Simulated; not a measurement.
# H8Na2Ga2, PBE: a self-consistent calculation at fixed positions

Program: an electronic-structure code (development build), plane waves with its own PAW datasets. The cell is strained, with displaced atoms. It was generated, and needn't be a real material.

## Input

Lengths are in Å, energies in eV and positions fractional. Keys for the starting density, mixing and convergence are left out.

```yaml
crystal:
  lattice:
    - [3.516694, 3.351315, 0.095427]
    - [3.479671, -3.311044, 0.015634]
    - [-0.111404, -0.087062, -7.169353]
  atoms:
    - { symbol: H, position: [0.186225, 0.184598, 0.768039] }
    - { symbol: H, position: [0.824329, 0.808092, 0.257545] }
    - { symbol: H, position: [0.224301, 0.21742, 0.250017] }
    - { symbol: H, position: [0.831915, 0.783846, 0.769251] }
    - { symbol: H, position: [0.642207, 0.341288, 0.589795] }
    - { symbol: H, position: [0.318717, 0.703373, 0.064684] }
    - { symbol: H, position: [0.338831, 0.746337, 0.427089] }
    - { symbol: H, position: [0.703283, 0.288048, 0.924782] }
    - { symbol: Na, position: [0.370543, 0.638754, 0.779516] }
    - { symbol: Na, position: [0.62707, 0.358496, 0.244441] }
    - { symbol: Ga, position: [0.852807, 0.175243, 0.780635] }
    - { symbol: Ga, position: [0.148518, 0.860837, 0.268305] }
kpoints:
  mp_grid: { grid: [4, 4, 3], shift: [0.0, 0.5, 0.0] }
magnetization:
  spin_polarized: false
scf:
  occupations: { method: fermi_dirac }
  lower_state_search: "off"
hamiltonian:
  pseudopotentials: { kind: paw }
  xc: pbe
basis:
  ecutwfc: 420
```

## Result

- Free energy: -10665.5712 eV per cell, -888.7976 eV per atom (its zero depends on the PAW datasets)
- Energy extrapolated to zero smearing: -10665.5712 eV per cell
- Valence electrons: 52
- k-points at the start of the run: 24
- Spin: not polarised

Electrons near each atom are the smooth valence density's integral over a sphere (radii in Å: H 0.66, Na 1.40, Ga 1.40). The spheres may overlap, only waves up to 11 Å⁻¹ are summed, and the values aren't ionic charges.

| Atom | Electrons |
|---|---|
| H 1 | 0.66 |
| H 2 | 0.67 |
| H 3 | 0.64 |
| H 4 | 0.61 |
| H 5 | 0.62 |
| H 6 | 0.64 |
| H 7 | 0.70 |
| H 8 | 0.80 |
| Na 9 | 8.21 |
| Na 10 | 8.19 |
| Ga 11 | 12.40 |
| Ga 12 | 12.31 |

Long-wave Fourier components of the smooth valence density, as the integral over the cell of the density times exp(-iG·r), in electrons:

| h k l | d, Å | Re | Im |
|---|---|---|---|
| 0 0 1 | 7.165 | 2.97 | -0.11 |
| 1 0 0 | 4.849 | 2.16 | -0.32 |
| 0 1 0 | 4.798 | 2.30 | -1.27 |
| 1 0 -1 | 4.091 | 7.25 | 1.42 |
| 0 1 -1 | 3.994 | -7.93 | 0.26 |
| 0 1 1 | 3.979 | 6.22 | -4.15 |
| 1 0 1 | 3.945 | -7.56 | 2.09 |
| 0 0 2 | 3.583 | -33.6 | 8.43 |
| 1 1 0 | 3.497 | 34.0 | -2.18 |
| 1 -1 0 | 3.330 | -7.09 | -1.26 |
| 1 1 -1 | 3.182 | 0.15 | -0.10 |
| 1 1 1 | 3.104 | 4.31 | -0.13 |
| 1 -1 -1 | 3.048 | 28.1 | 5.65 |
| 1 -1 1 | 2.993 | -29.6 | 2.21 |

This state isn't known to be the ground state.
